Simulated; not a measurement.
# Pt2Fe2S4, PBE: a self-consistent calculation at fixed positions

Program: an electronic-structure code (development build), plane waves with its own PAW datasets. The cell is a known structure type with other elements put in, then strained and with its atoms displaced. It was generated, and needn't be a real material.

## Input

Lengths are in Å, energies in eV and positions fractional. Keys for the starting density, mixing and convergence are left out.

```yaml
crystal:
  lattice:
    - [-0.001529, 5.040927, -0.110188]
    - [5.520222, -2.522143, 0.080221]
    - [2.565718, 2.646015, -5.935636]
  atoms:
    - { symbol: Pt, position: [0.053408, 0.72303, 0.656239] }
    - { symbol: Pt, position: [0.969519, 0.301252, 0.370461] }
    - { symbol: Fe, position: [0.229003, 0.978966, 0.02246] }
    - { symbol: Fe, position: [0.795459, 0.028577, 0.991935] }
    - { symbol: S, position: [0.20721, 0.199507, 0.697149] }
    - { symbol: S, position: [0.694625, 0.728577, 0.334322] }
    - { symbol: S, position: [0.418129, 0.729907, 0.918323] }
    - { symbol: S, position: [0.633706, 0.314729, 0.054515] }
kpoints:
  mp_grid: { grid: [5, 4, 3], shift: [0.0, 0.0, 0.5] }
magnetization:
  spin_polarized: false
scf:
  occupations: { method: fermi_dirac }
  lower_state_search: "off"
hamiltonian:
  pseudopotentials: { kind: paw }
  xc: pbe
basis:
  ecutwfc: 420
```

## Result

- Free energy: -37610.5547 eV per cell, -4701.3193 eV per atom (its zero depends on the PAW datasets)
- Energy extrapolated to zero smearing: -37610.3852 eV per cell
- Valence electrons: 92
- k-points at the start of the run: 31
- Spin: not polarised

Electrons near each atom are the smooth valence density's integral over a sphere (radii in Å: Pt 1.40, Fe 1.40, S 1.32). The spheres may overlap, only waves up to 11 Å⁻¹ are summed, and the values aren't ionic charges.

| Atom | Electrons |
|---|---|
| Pt 1 | 16.51 |
| Pt 2 | 16.45 |
| Fe 3 | 15.88 |
| Fe 4 | 16.32 |
| S 5 | 5.45 |
| S 6 | 5.09 |
| S 7 | 5.20 |
| S 8 | 5.19 |

Long-wave Fourier components of the smooth valence density, as its integral over the cell times exp(-iG·r), in electrons:

| h k l | d, Å | Re | Im |
|---|---|---|---|
| 0 0 1 | 5.888 | 14.0 | 1.44 |
| 0 1 0 | 5.068 | 18.9 | 0.41 |
| 0 1 1 | 4.925 | 12.0 | 2.21 |
| 1 0 1 | 4.520 | -4.41 | 3.21 |
| 1 -1 0 | 4.451 | -7.53 | 0.63 |
| 1 -1 1 | 4.054 | 17.6 | -2.33 |
| 1 0 0 | 3.918 | 25.0 | -1.36 |
| 1 0 2 | 3.325 | -15.0 | 2.16 |
| 0 1 -1 | 3.256 | 40.0 | -1.38 |
| 1 -1 -1 | 3.197 | -7.98 | -1.32 |
| 0 1 2 | 3.143 | 35.8 | -8.35 |
| 1 -2 0 | 2.966 | -11.9 | -0.73 |
| 1 1 1 | 2.950 | -3.63 | 3.00 |
| 0 0 2 | 2.944 | 17.3 | 0.10 |

This state isn't known to be the ground state.
